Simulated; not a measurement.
# Ag2F6Rb2, PBE: a self-consistent calculation at fixed positions

Program: an electronic-structure code (development build), plane waves with its own PAW datasets. The cell is strained, with displaced atoms. It was generated, and needn't be a real material.

## Input

Lengths are in Å, energies in eV and positions fractional. Keys for the starting density, mixing and convergence are left out.

```yaml
crystal:
  lattice:
    - [-3.096382, 3.09334, 4.191503]
    - [3.174329, -3.087413, 4.24556]
    - [3.09276, 3.08379, -4.187054]
  atoms:
    - { symbol: Ag, position: [0.480836, 0.003991, 0.49497] }
    - { symbol: Ag, position: [0.026831, 0.492043, 0.478325] }
    - { symbol: F, position: [0.719387, 0.231753, 0.503134] }
    - { symbol: F, position: [0.258224, 0.766333, 0.501339] }
    - { symbol: Rb, position: [0.256642, 0.254816, 0.954276] }
    - { symbol: Rb, position: [0.725389, 0.709422, 0.983833] }
    - { symbol: F, position: [0.747243, 0.238966, 0.967393] }
    - { symbol: F, position: [0.229779, 0.285262, 0.499054] }
    - { symbol: F, position: [0.247187, 0.743725, 0.020925] }
    - { symbol: F, position: [0.821559, 0.755192, 0.508622] }
kpoints:
  mp_grid: { grid: [4, 4, 4], shift: [0.0, 0.0, 0.0] }
magnetization:
  spin_polarized: false
scf:
  occupations: { method: fermi_dirac }
hamiltonian:
  pseudopotentials: { kind: paw }
  xc: pbe
basis:
  ecutwfc: 420
```

## Result

- Free energy: -26566.5196 eV per cell, -2656.6520 eV per atom (its zero depends on the PAW datasets)
- Energy extrapolated to zero smearing: -26566.4882 eV per cell
- Valence electrons: 98
- k-points at the start of the run: 36
- Spin: not polarised

Electrons near each atom are the smooth valence density's integral over a sphere (radii in Å: Ag 1.40, F 0.96, Rb 1.40). The spheres may overlap, only waves up to 11 Å⁻¹ are summed, and the values aren't ionic charges.

| Atom | Electrons |
|---|---|
| Ag 1 | 18.34 |
| Ag 2 | 18.46 |
| F 3 | 6.70 |
| F 4 | 6.74 |
| Rb 5 | 7.47 |
| Rb 6 | 7.46 |
| F 7 | 6.68 |
| F 8 | 6.79 |
| F 9 | 6.67 |
| F 10 | 6.67 |

Long-wave Fourier components of the smooth valence density, as the integral over the cell of the density times exp(-iG·r), in electrons:

| h k l | d, Å | Re | Im |
|---|---|---|---|
| 0 1 0 | 5.076 | -1.46 | -1.20 |
| 1 0 0 | 4.987 | 0.73 | -5.29 |
| 1 0 -1 | 4.986 | -1.26 | 6.98 |
| 0 1 -1 | 4.981 | -4.90 | -0.46 |
| 1 -1 0 | 4.402 | -31.6 | -0.34 |
| 0 0 1 | 4.396 | -31.5 | 0.72 |
| 1 1 -1 | 4.218 | 30.8 | -6.45 |
| 1 -1 -1 | 3.133 | 23.0 | -3.40 |
| 1 -1 1 | 3.089 | 23.7 | 3.56 |
| 1 1 0 | 3.065 | -22.1 | 3.62 |
| 0 2 -1 | 3.064 | -23.0 | -1.75 |
| 2 0 -1 | 3.027 | -22.9 | 2.66 |
| 1 1 -2 | 3.023 | -21.3 | 9.77 |
| 1 -2 0 | 2.666 | -7.35 | -5.28 |

This state isn't known to be the ground state.
